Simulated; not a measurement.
# Lu4Ru4B8, PBE: a self-consistent calculation at fixed positions

Program: an electronic-structure code (development build), plane waves with its own PAW datasets. The cell is strained, with displaced atoms. It was generated, and needn't be a real material.

## Input

Lengths are in Å, energies in eV and positions fractional. Keys for the starting density, mixing and convergence are left out.

```yaml
crystal:
  lattice:
    - [5.757125, -0.117092, -0.115759]
    - [-0.105401, 5.114246, -0.050115]
    - [-0.125225, -0.060226, 6.416133]
  atoms:
    - { symbol: Lu, position: [0.018563, 0.253791, 0.159395] }
    - { symbol: Lu, position: [0.489064, 0.747048, 0.665624] }
    - { symbol: Lu, position: [0.513254, 0.250444, 0.33386] }
    - { symbol: Lu, position: [0.982477, 0.749583, 0.835901] }
    - { symbol: Ru, position: [0.186433, 0.24028, 0.684592] }
    - { symbol: Ru, position: [0.31424, 0.747432, 0.186904] }
    - { symbol: Ru, position: [0.680489, 0.247735, 0.810428] }
    - { symbol: Ru, position: [0.808883, 0.752597, 0.315594] }
    - { symbol: B, position: [0.356844, 0.083007, 0.960237] }
    - { symbol: B, position: [0.146659, 0.91381, 0.462485] }
    - { symbol: B, position: [0.852311, 0.426043, 0.532999] }
    - { symbol: B, position: [0.641604, 0.579972, 0.032718] }
    - { symbol: B, position: [0.638304, 0.92526, 0.036193] }
    - { symbol: B, position: [0.865469, 0.087638, 0.53223] }
    - { symbol: B, position: [0.143698, 0.568337, 0.468538] }
    - { symbol: B, position: [0.353633, 0.419721, 0.968222] }
kpoints:
  mp_grid: { grid: [3, 4, 3], shift: [0.0, 0.5, 0.0] }
magnetization:
  spin_polarized: false
scf:
  occupations: { method: fermi_dirac }
  lower_state_search: "off"
hamiltonian:
  pseudopotentials: { kind: paw }
  xc: pbe
basis:
  ecutwfc: 420
```

## Result

- Free energy: -83701.3774 eV per cell, -5231.3361 eV per atom (its zero depends on the PAW datasets)
- Energy extrapolated to zero smearing: -83701.2252 eV per cell
- Valence electrons: 188
- k-points at the start of the run: 18
- Spin: not polarised

Electrons near each atom are the smooth valence density's integral over a sphere (radii in Å: Lu 1.40, Ru 1.40, B 1.15). The spheres may overlap, only waves up to 11 Å⁻¹ are summed, and the values aren't ionic charges.

| Atom | Electrons |
|---|---|
| Lu 1 | 23.17 |
| Lu 2 | 23.20 |
| Lu 3 | 23.20 |
| Lu 4 | 23.16 |
| Ru 5 | 15.60 |
| Ru 6 | 15.49 |
| Ru 7 | 15.49 |
| Ru 8 | 15.54 |
| B 9 | 3.24 |
| B 10 | 3.19 |
| B 11 | 3.22 |
| B 12 | 3.22 |
| B 13 | 3.18 |
| B 14 | 3.22 |
| B 15 | 3.17 |
| B 16 | 3.27 |

Long-wave Fourier components of the smooth valence density, as its integral over the cell times exp(-iG·r), in electrons:

| h k l | d, Å | Re | Im |
|---|---|---|---|
| 0 0 1 | 6.411 | 0.36 | 0.39 |
| 1 0 0 | 5.750 | -1.12 | -0.03 |
| 0 1 0 | 5.110 | -0.23 | -0.18 |
| 1 0 -1 | 4.369 | 25.4 | -0.87 |
| 1 0 1 | 4.198 | 23.1 | -0.33 |
| 0 1 -1 | 4.037 | 22.3 | -1.28 |
| 0 1 1 | 3.957 | -22.8 | 0.48 |
| 1 -1 0 | 3.901 | 1.94 | -0.12 |
| 1 1 0 | 3.743 | -1.60 | -0.17 |
| 1 -1 -1 | 3.350 | -8.29 | -0.22 |
| 1 -1 1 | 3.315 | -6.35 | 1.29 |
| 1 1 -1 | 3.292 | 5.40 | -0.17 |
| 0 0 2 | 3.206 | -50.8 | -0.65 |
| 1 1 1 | 3.176 | 6.65 | 0.68 |

This state isn't known to be the ground state.
